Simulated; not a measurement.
# F6CrHg, r2SCAN: a self-consistent calculation at fixed positions

Program: an electronic-structure code (development build), plane waves with its own PAW datasets. The cell is strained, with displaced atoms. It was generated, and needn't be a real material.

## Input

Lengths are in Å, energies in eV and positions fractional. Keys for the starting density, mixing and convergence are left out.

```yaml
crystal:
  lattice:
    - [5.016369, 0.015263, -0.00259]
    - [-2.494966, 4.305879, 0.009192]
    - [-0.011214, -2.867215, 4.632998]
  atoms:
    - { symbol: F, position: [0.239597, 0.875287, 0.801295] }
    - { symbol: F, position: [0.918305, 0.155035, 0.774861] }
    - { symbol: F, position: [0.621849, 0.544963, 0.782875] }
    - { symbol: F, position: [0.760183, 0.171003, 0.228807] }
    - { symbol: F, position: [0.051245, 0.825694, 0.199431] }
    - { symbol: F, position: [0.407429, 0.473837, 0.219824] }
    - { symbol: Cr, position: [0.003327, 0.010826, 0.014788] }
    - { symbol: Hg, position: [0.48952, 0.99616, 0.490438] }
kpoints:
  mp_grid: { grid: [4, 5, 4], shift: [0.5, 0.5, 0.5] }
magnetization:
  spin_polarized: false
scf:
  occupations: { method: fermi_dirac, width: 0.0135 }
  lower_state_search: "off"
hamiltonian:
  pseudopotentials: { kind: paw }
  xc: r2scan
basis:
  ecutwfc: 500
```

## Result

- Free energy: -22067.7849 eV per cell, -2758.4731 eV per atom (its zero depends on the PAW datasets)
- Energy extrapolated to zero smearing: -22067.7796 eV per cell
- Valence electrons: 76
- k-points at the start of the run: 40
- Spin: not polarised

Electrons near each atom are the smooth valence density's integral over a sphere (radii in Å: F 0.96, Cr 1.40, Hg 1.40). The spheres may overlap, only waves up to 11 Å⁻¹ are summed, and the values aren't ionic charges.

| Atom | Electrons |
|---|---|
| F 1 | 6.74 |
| F 2 | 6.73 |
| F 3 | 6.74 |
| F 4 | 6.73 |
| F 5 | 6.77 |
| F 6 | 6.73 |
| Cr 7 | 14.95 |
| Hg 8 | 18.54 |

Long-wave Fourier components of the smooth valence density, as its integral over the cell times exp(-iG·r), in electrons:

| h k l | d, Å | Re | Im |
|---|---|---|---|
| 0 0 1 | 4.638 | 3.59 | -1.98 |
| 1 0 0 | 4.151 | -2.07 | 0.78 |
| 1 -1 0 | 4.133 | -1.18 | -1.78 |
| 0 1 -1 | 4.116 | -1.64 | 0.37 |
| 1 0 -1 | 3.686 | 25.7 | -0.66 |
| 0 1 0 | 3.672 | 25.9 | -0.34 |
| 1 -1 1 | 3.669 | 25.9 | -0.30 |
| 1 0 1 | 2.718 | 20.3 | 0.02 |
| 1 -1 -1 | 2.714 | 19.5 | -1.42 |
| 0 1 -2 | 2.703 | 19.4 | 0.30 |
| 2 -1 0 | 2.508 | 4.82 | 0.51 |
| 1 1 -1 | 2.501 | 5.48 | 1.15 |
| 1 -2 1 | 2.488 | 2.84 | -0.34 |
| 1 0 -2 | 2.343 | -3.82 | 0.64 |

This state isn't known to be the ground state.
